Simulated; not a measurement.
# O6Na5SNiYClBi2, PBE: a self-consistent calculation at fixed positions

Program: an electronic-structure code (development build), plane waves with its own PAW datasets. The cell is a stack of two films. It was generated, and needn't be a real material.

## Input

Lengths are in Å, energies in eV and positions fractional. Keys for the starting density, mixing and convergence are left out.

```yaml
crystal:
  lattice:
    - [8.623683, 0.005614, 0.00374]
    - [-0.00278, -4.28688, -0.013031]
    - [0.004024, 0.028315, 9.303327]
  atoms:
    - { symbol: O, position: [0.983343, 0.789819, 0.373423] }
    - { symbol: O, position: [0.546032, 0.785335, 0.376633] }
    - { symbol: Na, position: [0.016364, 0.282149, 0.393563] }
    - { symbol: Na, position: [0.015331, 0.742226, 0.126446] }
    - { symbol: Na, position: [0.490603, 0.284349, 0.386982] }
    - { symbol: Na, position: [0.501017, 0.75105, 0.142393] }
    - { symbol: S, position: [0.262938, 0.291626, 0.129154] }
    - { symbol: Na, position: [0.256688, 0.741005, 0.389557] }
    - { symbol: Ni, position: [0.739084, 0.769674, 0.387925] }
    - { symbol: O, position: [0.451904, 0.224509, 0.640116] }
    - { symbol: O, position: [0.467684, 0.69679, 0.848075] }
    - { symbol: O, position: [0.749139, 0.25625, 0.645178] }
    - { symbol: O, position: [0.767648, 0.727106, 0.83949] }
    - { symbol: "Y", position: [0.607493, 0.231964, 0.846876] }
    - { symbol: Cl, position: [0.111355, 0.191507, 0.842117] }
    - { symbol: Bi, position: [0.319923, 0.730227, 0.643811] }
    - { symbol: Bi, position: [0.894418, 0.717883, 0.638762] }
kpoints:
  mp_grid: { grid: [2, 4, 2], shift: [0.5, 0.5, 0.5] }
magnetization:
  spin_polarized: false
scf:
  occupations: { method: fermi_dirac }
  lower_state_search: "off"
hamiltonian:
  pseudopotentials: { kind: paw }
  xc: pbe
basis:
  ecutwfc: 420
```

## Result

- Free energy: -47301.9094 eV per cell, -2782.4653 eV per atom (its zero depends on the PAW datasets)
- Energy extrapolated to zero smearing: -47301.7853 eV per cell
- Valence electrons: 153
- k-points at the start of the run: 8
- Spin: not polarised

Electrons near each atom are the smooth valence density's integral over a sphere (radii in Å: O 0.95, Na 1.40, S 1.32, Ni 1.38, Y 1.40, Cl 1.28, Bi 1.40). The spheres may overlap, only waves up to 11 Å⁻¹ are summed, and the values aren't ionic charges.

| Atom | Electrons |
|---|---|
| O 1 | 5.59 |
| O 2 | 5.71 |
| Na 3 | 8.51 |
| Na 4 | 8.22 |
| Na 5 | 8.51 |
| Na 6 | 8.34 |
| S 7 | 5.13 |
| Na 8 | 8.52 |
| Ni 9 | 18.09 |
| O 10 | 5.53 |
| O 11 | 5.53 |
| O 12 | 5.53 |
| O 13 | 5.56 |
| Y 14 | 8.78 |
| Cl 15 | 6.11 |
| Bi 16 | 12.62 |
| Bi 17 | 12.68 |

Long-wave Fourier components of the smooth valence density, as its integral over the cell times exp(-iG·r), in electrons:

| h k l | d, Å | Re | Im |
|---|---|---|---|
| 0 0 1 | 9.303 | -35.1 | 1.22 |
| 1 0 0 | 8.624 | -10.3 | 10.1 |
| 1 0 1 | 6.327 | -6.06 | -13.1 |
| 1 0 -1 | 6.322 | 0.85 | -3.60 |
| 0 0 2 | 4.652 | -11.2 | 19.7 |
| 2 0 0 | 4.312 | 9.51 | 7.81 |
| 0 1 0 | 4.287 | -3.17 | 38.2 |
| 1 0 2 | 4.096 | -13.6 | -6.70 |
| 1 0 -2 | 4.093 | 21.6 | 4.81 |
| 2 0 1 | 3.913 | -1.72 | -26.7 |
| 2 0 -1 | 3.911 | 22.1 | -2.63 |
| 0 1 -1 | 3.902 | -14.2 | -10.5 |
| 0 1 1 | 3.884 | 14.6 | -13.9 |
| 1 -1 0 | 3.841 | 10.3 | -2.71 |

This state isn't known to be the ground state.
